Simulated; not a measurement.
# Li2S4H6, r2SCAN: a self-consistent calculation at fixed positions

Program: an electronic-structure code (development build), plane waves with its own PAW datasets. The cell is a known structure type with other elements put in, then strained and with its atoms displaced. It was generated, and needn't be a real material.

## Input

Lengths are in Å, energies in eV and positions fractional. Keys for the starting density, mixing and convergence are left out.

```yaml
crystal:
  lattice:
    - [4.083256, 4.711461, 0.175141]
    - [4.324611, -4.92695, 0.13466]
    - [1.120033, -0.046542, -3.353216]
  atoms:
    - { symbol: Li, position: [0.34229, 0.644205, 0.521184] }
    - { symbol: Li, position: [0.653674, 0.350943, 0.503604] }
    - { symbol: S, position: [0.295568, 0.287019, 0.608405] }
    - { symbol: S, position: [0.723529, 0.718978, 0.392221] }
    - { symbol: S, position: [0.20402, 0.783849, 0.014032] }
    - { symbol: S, position: [0.805667, 0.20335, 0.011184] }
    - { symbol: H, position: [0.273893, 0.264672, 0.326088] }
    - { symbol: H, position: [0.735355, 0.732465, 0.683845] }
    - { symbol: H, position: [0.247026, 0.973978, 0.861183] }
    - { symbol: H, position: [0.023482, 0.756039, 0.130333] }
    - { symbol: H, position: [0.756222, 0.006898, 0.143022] }
    - { symbol: H, position: [0.968191, 0.242395, 0.845523] }
kpoints:
  mp_grid: { grid: [3, 3, 5], shift: [0.0, 0.0, 0.0] }
magnetization:
  spin_polarized: false
scf:
  occupations: { method: cold, width: 0.0795 }
  lower_state_search: "off"
hamiltonian:
  pseudopotentials: { kind: paw }
  xc: r2scan
basis:
  ecutwfc: 500
```

## Result

- Free energy: -4125.7736 eV per cell, -343.8145 eV per atom (its zero depends on the PAW datasets)
- Energy extrapolated to zero smearing: -4125.7736 eV per cell
- Valence electrons: 36
- k-points at the start of the run: 23
- Spin: not polarised

Electrons near each atom are the smooth valence density's integral over a sphere (radii in Å: Li 1.40, S 1.32, H 0.66). The spheres may overlap, only waves up to 11 Å⁻¹ are summed, and the values aren't ionic charges.

| Atom | Electrons |
|---|---|
| Li 1 | 3.45 |
| Li 2 | 3.41 |
| S 3 | 5.96 |
| S 4 | 5.96 |
| S 5 | 6.17 |
| S 6 | 6.18 |
| H 7 | 1.11 |
| H 8 | 1.11 |
| H 9 | 0.89 |
| H 10 | 1.07 |
| H 11 | 0.86 |
| H 12 | 1.14 |

Long-wave Fourier components of the smooth valence density, as its integral over the cell times exp(-iG·r), in electrons:

| h k l | d, Å | Re | Im |
|---|---|---|---|
| 0 1 0 | 6.326 | -1.18 | 0.16 |
| 1 0 0 | 6.050 | -0.50 | 0.03 |
| 1 -1 0 | 4.814 | 1.35 | 0.10 |
| 1 1 0 | 4.033 | 4.16 | 0.80 |
| 0 0 1 | 3.392 | -1.89 | -0.09 |
| 0 1 1 | 3.321 | 9.52 | -0.18 |
| 1 0 1 | 3.255 | 9.66 | -0.54 |
| 0 2 0 | 3.163 | -13.0 | -0.13 |
| 1 1 1 | 3.053 | 7.01 | -0.28 |
| 1 -2 0 | 3.030 | -3.11 | 0.41 |
| 2 0 0 | 3.025 | -12.0 | 0.98 |
| 2 -1 0 | 2.937 | -3.43 | 0.67 |
| 1 -1 -1 | 2.788 | -7.09 | 0.27 |
| 1 -1 1 | 2.758 | -7.31 | 0.48 |

This state isn't known to be the ground state.
